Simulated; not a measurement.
# Sr2Hg6, r2SCAN0: a self-consistent calculation at fixed positions

Program: an electronic-structure code (development build), plane waves with its own PAW datasets. The cell is a known structure type with other elements put in, at an estimated volume. It was generated, and needn't be a real material.

## Input

Lengths are in Å, energies in eV and positions fractional. Keys for the starting density, mixing and convergence are left out.

```yaml
crystal:
  lattice:
    - [5.426712, 0.0, 0.0]
    - [-2.713356, 4.699674, 0.0]
    - [0.0, 0.0, 9.621384]
  atoms:
    - { symbol: Sr, position: [0.3333, 0.6667, 0.25] }
    - { symbol: Sr, position: [0.6666, 0.3333, 0.75] }
    - { symbol: Hg, position: [0.0, 0.0, 0.25] }
    - { symbol: Hg, position: [0.0, 0.0, 0.75] }
    - { symbol: Hg, position: [0.3333, 0.6667, 0.5833] }
    - { symbol: Hg, position: [0.6666, 0.3333, 0.0833] }
    - { symbol: Hg, position: [0.3333, 0.6667, 0.9167] }
    - { symbol: Hg, position: [0.6667, 0.3334, 0.4167] }
kpoints:
  mp_grid: { grid: [3, 3, 1], shift: [0, 0, 0] }
magnetization:
  spin_polarized: false
scf:
  occupations: { method: fermi_dirac, width: 0.0765 }
hamiltonian:
  pseudopotentials: { kind: paw }
  xc: r2scan0
basis:
  ecutwfc: 500
```

## Result

The hybrid ran on the mesh above. Its free energy and density were then corrected to a 4×4×2 mesh, by adding the change that an r2SCAN run showed between the two meshes.

- Free energy: -90061.9563 eV per cell, -11257.7445 eV per atom (its zero depends on the PAW datasets)
- Valence electrons: 140
- k-points at the start of the run: 5
- Spin: not polarised

Electrons near each atom are the smooth valence density's integral over a sphere (radii in Å: Sr 1.40, Hg 1.40). The spheres may overlap, only waves up to 11 Å⁻¹ are summed, and the values aren't ionic charges.

| Atom | Electrons |
|---|---|
| Sr 1 | 8.02 |
| Sr 2 | 8.02 |
| Hg 3 | 18.60 |
| Hg 4 | 18.60 |
| Hg 5 | 18.56 |
| Hg 6 | 18.56 |
| Hg 7 | 18.56 |
| Hg 8 | 18.56 |

Long-wave Fourier components of the smooth valence density, as its integral over the cell times exp(-iG·r), in electrons:

| h k l | d, Å | Re | Im |
|---|---|---|---|
| 0 0 2 | 4.811 | -13.6 | 0.00 |
| 0 1 0 | 4.700 | -6.72 | 0.01 |
| 1 0 0 | 4.700 | -6.72 | -0.01 |
| 1 -1 0 | 4.700 | -6.73 | -0.01 |
| 0 1 1 | 4.223 | -16.1 | 0.00 |
| 0 1 -1 | 4.223 | 16.1 | -0.01 |
| 1 0 1 | 4.223 | 16.1 | 0.00 |
| 1 0 -1 | 4.223 | -16.1 | -0.01 |
| 1 -1 1 | 4.223 | -16.1 | -0.01 |
| 1 -1 -1 | 4.223 | 16.1 | 0.01 |
| 0 1 2 | 3.362 | -35.8 | 0.00 |
| 0 1 -2 | 3.362 | -35.8 | 0.01 |
| 1 0 2 | 3.362 | -35.8 | 0.01 |
| 1 0 -2 | 3.362 | -35.8 | -0.01 |

This state isn't known to be the ground state.
